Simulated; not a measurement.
# Na6P2S8, BLYP: a self-consistent calculation at fixed positions

Program: an electronic-structure code (development build), plane waves with its own PAW datasets. The cell is strained, with displaced atoms. It was generated, and needn't be a real material.

## Input

Lengths are in Å, energies in eV and positions fractional. Keys for the starting density, mixing and convergence are left out.

```yaml
crystal:
  lattice:
    - [6.888819, -0.063847, -0.214937]
    - [-0.063847, 7.320955, -0.103792]
    - [-0.218782, -0.105649, 7.064338]
  atoms:
    - { symbol: Na, position: [0.991238, 0.506135, 0.444337] }
    - { symbol: Na, position: [0.50008, 0.000554, 0.578006] }
    - { symbol: Na, position: [0.498897, 0.004924, 0.077765] }
    - { symbol: Na, position: [0.995576, 0.502379, 0.923692] }
    - { symbol: Na, position: [0.003636, 4.3e-05, 0.011624] }
    - { symbol: Na, position: [0.502115, 0.498271, 0.499704] }
    - { symbol: P, position: [0.998179, 0.003688, 0.498124] }
    - { symbol: P, position: [0.498823, 0.499668, 0.999531] }
    - { symbol: S, position: [0.310901, 0.334696, 0.164767] }
    - { symbol: S, position: [0.351571, 0.693773, 0.833218] }
    - { symbol: S, position: [0.682861, 0.657668, 0.167541] }
    - { symbol: S, position: [0.654692, 0.312512, 0.835727] }
    - { symbol: S, position: [0.815624, 0.153342, 0.330055] }
    - { symbol: S, position: [0.834616, 0.802363, 0.665335] }
    - { symbol: S, position: [0.189894, 0.843897, 0.334696] }
    - { symbol: S, position: [0.163548, 0.188197, 0.666349] }
kpoints:
  mp_grid: { grid: [3, 3, 3], shift: [0.5, 0.0, 0.0] }
magnetization:
  spin_polarized: false
scf:
  occupations: { method: fermi_dirac }
  lower_state_search: "off"
hamiltonian:
  pseudopotentials: { kind: paw }
  xc: blyp
basis:
  ecutwfc: 420
```

## Result

- Free energy: -17722.9961 eV per cell, -1107.6873 eV per atom (its zero depends on the PAW datasets)
- Energy extrapolated to zero smearing: -17722.9961 eV per cell
- Valence electrons: 112
- k-points at the start of the run: 14
- Spin: not polarised

Electrons near each atom are the smooth valence density's integral over a sphere (radii in Å: Na 1.40, P 1.39, S 1.32). The spheres may overlap, only waves up to 11 Å⁻¹ are summed, and the values aren't ionic charges.

| Atom | Electrons |
|---|---|
| Na 1 | 8.22 |
| Na 2 | 8.26 |
| Na 3 | 8.24 |
| Na 4 | 8.24 |
| Na 5 | 8.21 |
| Na 6 | 8.21 |
| P 7 | 5.22 |
| P 8 | 5.30 |
| S 9 | 5.36 |
| S 10 | 5.41 |
| S 11 | 5.50 |
| S 12 | 5.41 |
| S 13 | 5.48 |
| S 14 | 5.31 |
| S 15 | 5.38 |
| S 16 | 5.45 |

Long-wave Fourier components of the smooth valence density, as its integral over the cell times exp(-iG·r), in electrons:

| h k l | d, Å | Re | Im |
|---|---|---|---|
| 0 1 0 | 7.318 | 0.23 | 0.11 |
| 0 0 1 | 7.052 | -0.34 | 0.26 |
| 1 0 0 | 6.878 | -0.80 | 0.55 |
| 0 1 -1 | 5.156 | 1.22 | 1.36 |
| 1 0 -1 | 5.085 | 0.04 | -0.32 |
| 1 -1 0 | 5.061 | -0.89 | -1.75 |
| 0 1 1 | 5.003 | 0.79 | -2.47 |
| 1 1 0 | 4.964 | -2.26 | -1.08 |
| 1 0 1 | 4.777 | 0.27 | -0.64 |
| 1 1 -1 | 4.190 | 0.39 | 1.93 |
| 1 -1 -1 | 4.162 | 0.28 | 1.66 |
| 1 -1 1 | 4.063 | 0.29 | -1.36 |
| 1 1 1 | 3.939 | 0.83 | -1.89 |
| 0 2 0 | 3.659 | 31.2 | -1.57 |

This state isn't known to be the ground state.
